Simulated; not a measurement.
# S2Sr2Co2, PBE: a self-consistent calculation at fixed positions

Program: an electronic-structure code (development build), plane waves with its own PAW datasets. The cell is a known structure type with other elements put in, then strained and with its atoms displaced. It was generated, and needn't be a real material.

## Input

Lengths are in Å, energies in eV and positions fractional. Keys for the starting density, mixing and convergence are left out.

```yaml
crystal:
  lattice:
    - [4.127949, -0.108976, -0.007912]
    - [-0.108976, 4.344725, -0.02338]
    - [-0.012968, -0.038318, 6.555076]
  atoms:
    - { symbol: S, position: [0.008227, 0.541306, 0.815636] }
    - { symbol: S, position: [0.518704, 0.007439, 0.203711] }
    - { symbol: Sr, position: [0.001372, 0.507393, 0.30964] }
    - { symbol: Sr, position: [0.524154, 0.022207, 0.682611] }
    - { symbol: Co, position: [0.996078, 0.001515, 0.992796] }
    - { symbol: Co, position: [0.499042, 0.475445, 0.976929] }
kpoints:
  mp_grid: { grid: [5, 4, 3], shift: [0.5, 0.0, 0.5] }
magnetization:
  spin_polarized: false
scf:
  occupations: { method: fermi_dirac }
  lower_state_search: "off"
hamiltonian:
  pseudopotentials: { kind: paw }
  xc: pbe
basis:
  ecutwfc: 420
```

## Result

- Free energy: -19147.9452 eV per cell, -3191.3242 eV per atom (its zero depends on the PAW datasets)
- Energy extrapolated to zero smearing: -19147.8018 eV per cell
- Valence electrons: 66
- k-points at the start of the run: 31
- Spin: not polarised

Electrons near each atom are the smooth valence density's integral over a sphere (radii in Å: S 1.32, Sr 1.40, Co 1.39). The spheres may overlap, only waves up to 11 Å⁻¹ are summed, and the values aren't ionic charges.

| Atom | Electrons |
|---|---|
| S 1 | 5.48 |
| S 2 | 5.37 |
| Sr 3 | 8.17 |
| Sr 4 | 8.21 |
| Co 5 | 16.70 |
| Co 6 | 16.71 |

Long-wave Fourier components of the smooth valence density, as its integral over the cell times exp(-iG·r), in electrons:

| h k l | d, Å | Re | Im |
|---|---|---|---|
| 0 0 1 | 6.555 | 28.8 | 2.66 |
| 0 1 0 | 4.340 | 0.32 | -2.15 |
| 1 0 0 | 4.124 | 0.02 | 1.44 |
| 0 1 -1 | 3.638 | -0.62 | -4.45 |
| 0 1 1 | 3.600 | 0.04 | 1.02 |
| 1 0 -1 | 3.497 | 1.01 | 5.23 |
| 1 0 1 | 3.484 | 0.46 | -5.29 |
| 0 0 2 | 3.277 | 13.7 | 5.24 |
| 1 -1 0 | 3.070 | 10.5 | -1.97 |
| 1 1 0 | 2.916 | 11.2 | 4.95 |
| 1 -1 1 | 2.785 | 26.5 | 1.06 |
| 1 -1 -1 | 2.775 | 25.2 | -3.99 |
| 1 1 -1 | 2.675 | 26.6 | -0.76 |
| 1 1 1 | 2.653 | 23.7 | 4.46 |

This state isn't known to be the ground state.
